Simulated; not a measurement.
# Ga2NAl2, RPBE: a self-consistent calculation at fixed positions

Program: an electronic-structure code (development build), plane waves with its own PAW datasets. The cell is a known structure type with other elements put in, at an estimated volume. It was generated, and needn't be a real material.

## Input

Lengths are in Å, energies in eV and positions fractional. Keys for the starting density, mixing and convergence are left out.

```yaml
crystal:
  lattice:
    - [0.0, 3.969014, 0.0]
    - [3.969014, 0.0, 0.0]
    - [1.984507, 1.984507, -5.109711]
  atoms:
    - { symbol: Ga, position: [0.38767, 0.38767, 0.22466] }
    - { symbol: Ga, position: [0.61233, 0.61233, 0.77534] }
    - { symbol: "N", position: [0.0, 0.0, 0.0] }
    - { symbol: Al, position: [0.75, 0.25, 0.5] }
    - { symbol: Al, position: [0.25, 0.75, 0.5] }
kpoints:
  mp_grid: { grid: [5, 5, 4], shift: [0.0, 0.0, 0.0] }
magnetization:
  spin_polarized: false
scf:
  occupations: { method: tetrahedron }
  lower_state_search: "off"
hamiltonian:
  pseudopotentials: { kind: paw }
  xc: rpbe
basis:
  ecutwfc: 420
```

## Result

- Free energy: -9037.5327 eV per cell, -1807.5065 eV per atom (its zero depends on the PAW datasets)
- Valence electrons: 37
- k-points at the start of the run: 33
- Spin: not polarised

Electrons near each atom are the smooth valence density's integral over a sphere (radii in Å: Ga 1.40, N 1.02, Al 1.40). The spheres may overlap, only waves up to 11 Å⁻¹ are summed, and the values aren't ionic charges.

| Atom | Electrons |
|---|---|
| Ga 1 | 12.30 |
| Ga 2 | 12.30 |
| N 3 | 4.22 |
| Al 4 | 2.32 |
| Al 5 | 2.32 |

Long-wave Fourier components of the smooth valence density, as its integral over the cell times exp(-iG·r), in electrons:

| h k l | d, Å | Re | Im |
|---|---|---|---|
| 0 0 1 | 5.110 | 4.57 | 0.00 |
| 0 1 0 | 3.700 | -11.4 | 0.00 |
| 0 1 1 | 3.700 | -11.4 | 0.00 |
| 1 0 0 | 3.700 | -11.4 | 0.00 |
| 1 0 1 | 3.700 | -11.4 | 0.00 |
| 1 1 1 | 2.807 | 20.0 | 0.00 |
| 1 -1 0 | 2.807 | 20.0 | 0.00 |
| 0 1 2 | 2.585 | 11.5 | 0.00 |
| 0 1 -1 | 2.585 | 11.5 | 0.00 |
| 1 0 2 | 2.585 | 11.5 | 0.00 |
| 1 0 -1 | 2.585 | 11.5 | 0.00 |
| 0 0 2 | 2.555 | -12.3 | 0.00 |
| 1 1 0 | 2.460 | 5.31 | 0.00 |
| 1 1 2 | 2.460 | 5.31 | 0.00 |

This state isn't known to be the ground state.
